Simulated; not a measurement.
# Zn2CaSb2, r2SCAN: a self-consistent calculation at fixed positions

Program: an electronic-structure code (development build), plane waves with its own PAW datasets. The cell is strained, with displaced atoms. It was generated, and needn't be a real material.

## Input

Lengths are in Å, energies in eV and positions fractional. Keys for the starting density, mixing and convergence are left out.

```yaml
crystal:
  lattice:
    - [4.462008, -0.002412, -0.003205]
    - [-2.233093, 3.878875, 0.003489]
    - [-0.005386, 0.003662, 7.517786]
  atoms:
    - { symbol: Zn, position: [0.318698, 0.636802, 0.627348] }
    - { symbol: Zn, position: [0.655258, 0.326767, 0.378197] }
    - { symbol: Ca, position: [0.029459, 0.023094, 0.000949] }
    - { symbol: Sb, position: [0.371504, 0.705624, 0.269456] }
    - { symbol: Sb, position: [0.683737, 0.314633, 0.739361] }
kpoints:
  mp_grid: { grid: [5, 5, 3], shift: [0.0, 0.0, 0.0] }
magnetization:
  spin_polarized: false
scf:
  occupations: { method: fermi_dirac, width: 0.0436 }
  lower_state_search: "off"
hamiltonian:
  pseudopotentials: { kind: paw }
  xc: r2scan
basis:
  ecutwfc: 500
```

## Result

- Free energy: -21473.8893 eV per cell, -4294.7779 eV per atom (its zero depends on the PAW datasets)
- Energy extrapolated to zero smearing: -21473.8881 eV per cell
- Valence electrons: 64
- k-points at the start of the run: 38
- Spin: not polarised

Electrons near each atom are the smooth valence density's integral over a sphere (radii in Å: Zn 1.40, Ca 1.40, Sb 1.40). The spheres may overlap, only waves up to 11 Å⁻¹ are summed, and the values aren't ionic charges.

| Atom | Electrons |
|---|---|
| Zn 1 | 11.22 |
| Zn 2 | 11.23 |
| Ca 3 | 8.35 |
| Sb 4 | 13.31 |
| Sb 5 | 13.30 |

Long-wave Fourier components of the smooth valence density, as its integral over the cell times exp(-iG·r), in electrons:

| h k l | d, Å | Re | Im |
|---|---|---|---|
| 0 0 1 | 7.518 | -9.65 | 0.29 |
| 0 1 0 | 3.878 | -11.2 | -1.71 |
| 1 -1 0 | 3.869 | -14.5 | 1.42 |
| 1 0 0 | 3.866 | -14.5 | 0.10 |
| 0 0 2 | 3.759 | -14.1 | 1.07 |
| 0 1 1 | 3.448 | 21.9 | -3.01 |
| 0 1 -1 | 3.445 | 5.62 | 2.12 |
| 1 -1 -1 | 3.443 | 8.52 | 0.74 |
| 1 0 -1 | 3.439 | 18.5 | -4.10 |
| 1 -1 1 | 3.438 | 17.2 | -2.32 |
| 1 0 1 | 3.437 | 8.28 | 3.02 |
| 0 1 2 | 2.700 | 20.5 | -0.02 |
| 1 -1 -2 | 2.699 | 2.75 | -0.83 |
| 0 1 -2 | 2.698 | 0.20 | -2.72 |

This state isn't known to be the ground state.
